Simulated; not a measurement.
# Cr2O2Br2, PBEsol +U: a self-consistent calculation at fixed positions

Program: an electronic-structure code (development build), plane waves with its own PAW datasets. The cell is strained, with displaced atoms. It was generated, and needn't be a real material.

## Input

Lengths are in Å, energies in eV and positions fractional. Keys for the starting density, mixing and convergence are left out.

```yaml
crystal:
  lattice:
    - [3.881774, -0.000916, -0.029508]
    - [-0.000766, 3.216286, -0.021566]
    - [-0.06386, -0.055783, 8.557333]
  atoms:
    - { symbol: Cr, position: [0.25885, 0.259218, 0.099862], spin: 3, spin_axis: [-0.00746, -0.00652, 0.99995] }
    - { symbol: Cr, position: [0.753478, 0.755744, 0.89921], spin: -3, spin_axis: [-0.00746, -0.00652, 0.99995] }
    - { symbol: O, position: [0.256812, 0.751706, 0.962761] }
    - { symbol: O, position: [0.769938, 0.267783, 0.030929] }
    - { symbol: Br, position: [0.239321, 0.757258, 0.324064] }
    - { symbol: Br, position: [0.763031, 0.259026, 0.682391] }
kpoints:
  mp_grid: { grid: [5, 6, 2], shift: [0.0, 0.0, 0.5] }
magnetization:
  noncollinear: true
  spin_orbit: false
scf:
  occupations: { method: fermi_dirac }
hamiltonian:
  pseudopotentials: { kind: paw }
  xc: pbesol
  hubbard:
    projectors: all-electron-ortho-atomic
    sites: [{ species: Cr, l: d, u_eff: 2.55 }]
basis:
  ecutwfc: 420
```

## Result

- Free energy: -13292.9845 eV per cell, -2215.4974 eV per atom (its zero depends on the PAW datasets)
- Energy extrapolated to zero smearing: -13292.9840 eV per cell
- Valence electrons: 54
- k-points at the start of the run: 60
- Spin: spinor wavefunctions
- Total spin moment of the cell: about (0.0, 0.0, -6.0) μB

Electrons near each atom are the smooth valence density's integral over a sphere (radii in Å: Cr 1.40, O 0.95, Br 1.40). The spheres may overlap, only waves up to 11 Å⁻¹ are summed, and the values aren't ionic charges. The spin moments are the program's own, under a smooth weight round each atom that overlaps its neighbours', so an atom can show some of a neighbour's spin and they needn't add up to the total.

| Atom | Electrons | Spin moment (x, y, z), μB |
|---|---|---|
| Cr 1 | 13.71 | 0.02, 0.02, -2.71 |
| Cr 2 | 13.86 | 0.02, 0.02, -2.68 |
| O 3 | 5.74 | 0.00, 0.00, -0.43 |
| O 4 | 5.75 | 0.00, 0.00, -0.46 |
| Br 5 | 6.12 | 0.00, 0.00, 0.01 |
| Br 6 | 6.16 | 0.00, 0.00, -0.01 |

Eigenvalues of the Hubbard occupation matrices (spin and orbital together):

- Cr 1 3d: 0.08 0.09 0.09 0.21 0.25 0.36 0.42 0.98 0.98 0.99
- Cr 2 3d: 0.08 0.09 0.10 0.22 0.26 0.35 0.41 0.98 0.98 0.99

Long-wave Fourier components of the smooth valence density, as its integral over the cell times exp(-iG·r), in electrons:

| h k l | d, Å | Re | Im |
|---|---|---|---|
| 0 0 1 | 8.556 | 27.1 | 0.40 |
| 0 0 2 | 4.278 | 10.4 | 0.66 |
| 1 0 0 | 3.881 | 0.67 | -0.02 |
| 1 0 -1 | 3.555 | 16.5 | -0.23 |
| 1 0 1 | 3.515 | -16.5 | 0.47 |
| 0 1 0 | 3.216 | -0.73 | 0.04 |
| 0 1 -1 | 3.024 | 6.99 | -0.49 |
| 0 1 1 | 2.997 | -8.21 | 0.22 |
| 1 0 -2 | 2.896 | 9.63 | -0.49 |
| 1 0 2 | 2.853 | -9.68 | 0.21 |
| 0 0 3 | 2.852 | 6.29 | 0.05 |
| 0 1 -2 | 2.587 | 22.0 | -1.18 |
| 0 1 2 | 2.554 | -22.5 | 1.01 |
| 1 -1 0 | 2.477 | 4.87 | 0.16 |

This state isn't known to be the ground state.
